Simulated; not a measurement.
# SrSnHGa, PBE0 with spin-orbit coupling: a self-consistent calculation at fixed positions

Program: an electronic-structure code (development build), plane waves with its own PAW datasets. The cell is strained, with displaced atoms. It was generated, and needn't be a real material.

## Input

Lengths are in Å, energies in eV and positions fractional. Keys for the starting density, mixing and convergence are left out.

```yaml
crystal:
  lattice:
    - [4.647635, 0.005591, -0.005982]
    - [-2.318976, 4.022718, 0.018553]
    - [-0.006928, 0.020809, 5.371086]
  atoms:
    - { symbol: Sr, position: [0.965729, 0.974045, 4.3e-05] }
    - { symbol: Sn, position: [0.326716, 0.674875, 0.454677] }
    - { symbol: H, position: [0.672673, 0.362299, 0.943784] }
    - { symbol: Ga, position: [0.64287, 0.336089, 0.59495] }
kpoints:
  mp_grid: { grid: [3, 3, 2], shift: [0, 0, 0] }
magnetization:
  noncollinear: true
  spin_orbit: true
scf:
  occupations: { method: cold, width: 0.0233 }
hamiltonian:
  pseudopotentials: { kind: paw_fr }
  xc: pbe0
basis:
  ecutwfc: 420
```

## Result

The hybrid ran on the mesh above. Its free energy and density were then corrected to a 5×5×4 mesh, by adding the change that a PBE run showed between the two meshes.

- Free energy: -13371.8654 eV per cell, -3342.9663 eV per atom (its zero depends on the PAW datasets)
- Valence electrons: 38
- k-points at the start of the run: 10
- Spin: spinor wavefunctions, with every site's spin moment under 0.01 μB

Electrons near each atom are the smooth valence density's integral over a sphere (radii in Å: Sr 1.40, Sn 1.40, H 0.66, Ga 1.40). The spheres may overlap, only waves up to 11 Å⁻¹ are summed, and the values aren't ionic charges.

| Atom | Electrons |
|---|---|
| Sr 1 | 7.92 |
| Sn 2 | 12.26 |
| H 3 | 0.63 |
| Ga 4 | 11.94 |

Long-wave Fourier components of the smooth valence density, as its integral over the cell times exp(-iG·r), in electrons:

| h k l | d, Å | Re | Im |
|---|---|---|---|
| 0 0 1 | 5.371 | -12.3 | 3.44 |
| 1 0 0 | 4.029 | -5.67 | 1.19 |
| 0 1 0 | 4.025 | -4.57 | 0.51 |
| 1 -1 0 | 4.021 | -3.81 | -1.93 |
| 0 1 1 | 3.233 | 19.2 | -2.23 |
| 1 -1 -1 | 3.228 | 4.99 | 0.61 |
| 1 0 1 | 3.226 | 6.65 | 0.71 |
| 1 0 -1 | 3.221 | 19.7 | 5.20 |
| 1 -1 1 | 3.209 | 19.4 | -0.37 |
| 0 1 -1 | 3.209 | 5.23 | 1.33 |
| 0 0 2 | 2.686 | 13.8 | -3.58 |
| 1 1 0 | 2.326 | 17.4 | 2.00 |
| 2 -1 0 | 2.324 | 17.2 | 4.15 |
| 1 -2 0 | 2.322 | 17.4 | 2.15 |

This state isn't known to be the ground state.
